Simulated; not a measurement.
# MgPd, a composed functional: a self-consistent calculation at fixed positions

Program: an electronic-structure code (development build), plane waves with its own PAW datasets. The cell is a known structure type with other elements put in, at an estimated volume. It was generated, and needn't be a real material.

## Input

Lengths are in Å, energies in eV and positions fractional. Keys for the starting density, mixing and convergence are left out.

```yaml
crystal:
  lattice:
    - [0.0, 2.299546, 2.299546]
    - [2.299546, 0.0, 2.299546]
    - [2.299546, 2.299546, 0.0]
  atoms:
    - { symbol: Mg, position: [0.0, 0.0, 0.0], spin: 0.0 }
    - { symbol: Pd, position: [0.5, 0.5, 0.5], spin: 1.0 }
kpoints:
  mp_grid: { grid: [4, 4, 4], shift: [0, 0, 0] }
magnetization:
  spin_polarized: true
scf:
  occupations: { method: fermi_dirac }
hamiltonian:
  pseudopotentials: { kind: paw }
  xc:
    exchange: pbe
    correlation: pbe
    exx: [{ coeff: 0.258, omega: 1.108 }, { coeff: 0.084 }]
basis:
  ecutwfc: 420
```

## Result

The hybrid ran on the mesh above. Its free energy and density were then corrected to a 7×7×7 mesh, by adding the change that a PBE run showed between the two meshes.

- Free energy: -8898.0038 eV per cell, -4449.0019 eV per atom (its zero depends on the PAW datasets)
- Valence electrons: 28
- k-points at the start of the run: 8
- Spin: collinear, with every site's spin moment under 0.01 μB

Electrons near each atom are the smooth valence density's integral over a sphere (radii in Å: Mg 1.40, Pd 1.40). The spheres may overlap, only waves up to 11 Å⁻¹ are summed, and the values aren't ionic charges.

| Atom | Electrons |
|---|---|
| Mg 1 | 10.39 |
| Pd 2 | 17.83 |

Long-wave Fourier components of the smooth valence density, as its integral over the cell times exp(-iG·r), in electrons:

| h k l | d, Å | Re | Im |
|---|---|---|---|
| 0 0 1 | 2.655 | -3.80 | 0.00 |
| 0 1 0 | 2.655 | -3.80 | 0.00 |
| 1 0 0 | 2.655 | -3.80 | 0.00 |
| 1 1 1 | 2.655 | -3.80 | 0.00 |
| 0 1 1 | 2.300 | 15.2 | 0.00 |
| 1 0 1 | 2.300 | 15.2 | 0.00 |
| 1 1 0 | 2.300 | 15.2 | 0.00 |
| 0 1 -1 | 1.626 | 10.0 | 0.00 |
| 1 0 -1 | 1.626 | 10.0 | 0.00 |
| 1 1 2 | 1.626 | 10.0 | 0.00 |
| 1 -1 0 | 1.626 | 10.0 | 0.00 |
| 1 2 1 | 1.626 | 10.0 | 0.00 |
| 2 1 1 | 1.626 | 10.0 | 0.00 |
| 0 1 2 | 1.387 | 0.79 | 0.00 |

This state isn't known to be the ground state.
